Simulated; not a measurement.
# B2Ag2La2, PBEsol: a self-consistent calculation at fixed positions

Program: an electronic-structure code (development build), plane waves with its own PAW datasets. The cell is a known structure type with other elements put in, at an estimated volume. It was generated, and needn't be a real material.

## Input

Lengths are in Å, energies in eV and positions fractional. Keys for the starting density, mixing and convergence are left out.

```yaml
crystal:
  lattice:
    - [2.126254, 3.68278, 0.0]
    - [-2.126254, 3.68278, 0.0]
    - [0.0, 0.0, 7.366493]
  atoms:
    - { symbol: B, position: [0.3333, 0.3334, 0.4582] }
    - { symbol: B, position: [0.6666, 0.6667, 0.9582] }
    - { symbol: Ag, position: [0.3333, 0.3334, 0.0014] }
    - { symbol: Ag, position: [0.6666, 0.6667, 0.5014] }
    - { symbol: La, position: [0.0, 0.0, 0.25] }
    - { symbol: La, position: [0.0, 0.0, 0.75] }
kpoints:
  mp_grid: { grid: [5, 5, 3], shift: [0.0, 0.0, 0.5] }
magnetization:
  spin_polarized: false
scf:
  occupations: { method: gaussian, width: 0.0169 }
  lower_state_search: "off"
hamiltonian:
  pseudopotentials: { kind: paw }
  xc: pbesol
basis:
  ecutwfc: 420
```

## Result

- Free energy: -27671.1738 eV per cell, -4611.8623 eV per atom (its zero depends on the PAW datasets)
- Energy extrapolated to zero smearing: -27671.1725 eV per cell
- Valence electrons: 66
- k-points at the start of the run: 24
- Spin: not polarised

Electrons near each atom are the smooth valence density's integral over a sphere (radii in Å: B 1.15, Ag 1.40, La 1.40). The spheres may overlap, only waves up to 11 Å⁻¹ are summed, and the values aren't ionic charges.

| Atom | Electrons |
|---|---|
| B 1 | 2.41 |
| B 2 | 2.41 |
| Ag 3 | 18.27 |
| Ag 4 | 18.27 |
| La 5 | 8.28 |
| La 6 | 8.28 |

Long-wave Fourier components of the smooth valence density, as its integral over the cell times exp(-iG·r), in electrons:

| h k l | d, Å | Re | Im |
|---|---|---|---|
| 0 0 2 | 3.683 | 20.9 | 1.39 |
| 1 1 0 | 3.683 | -5.30 | 0.00 |
| 0 1 0 | 3.683 | -5.31 | 0.01 |
| 1 0 0 | 3.683 | -5.31 | -0.01 |
| 1 1 1 | 3.294 | 0.96 | 20.6 |
| 1 1 -1 | 3.294 | -0.96 | 20.6 |
| 0 1 1 | 3.294 | -0.97 | -20.6 |
| 0 1 -1 | 3.294 | 0.95 | -20.6 |
| 1 0 1 | 3.294 | -0.95 | -20.6 |
| 1 0 -1 | 3.294 | 0.97 | -20.6 |
| 1 1 2 | 2.604 | -18.1 | -0.33 |
| 1 1 -2 | 2.604 | -18.1 | 0.33 |
| 0 1 2 | 2.604 | -18.1 | -0.33 |
| 0 1 -2 | 2.604 | -18.1 | 0.33 |

This state isn't known to be the ground state.
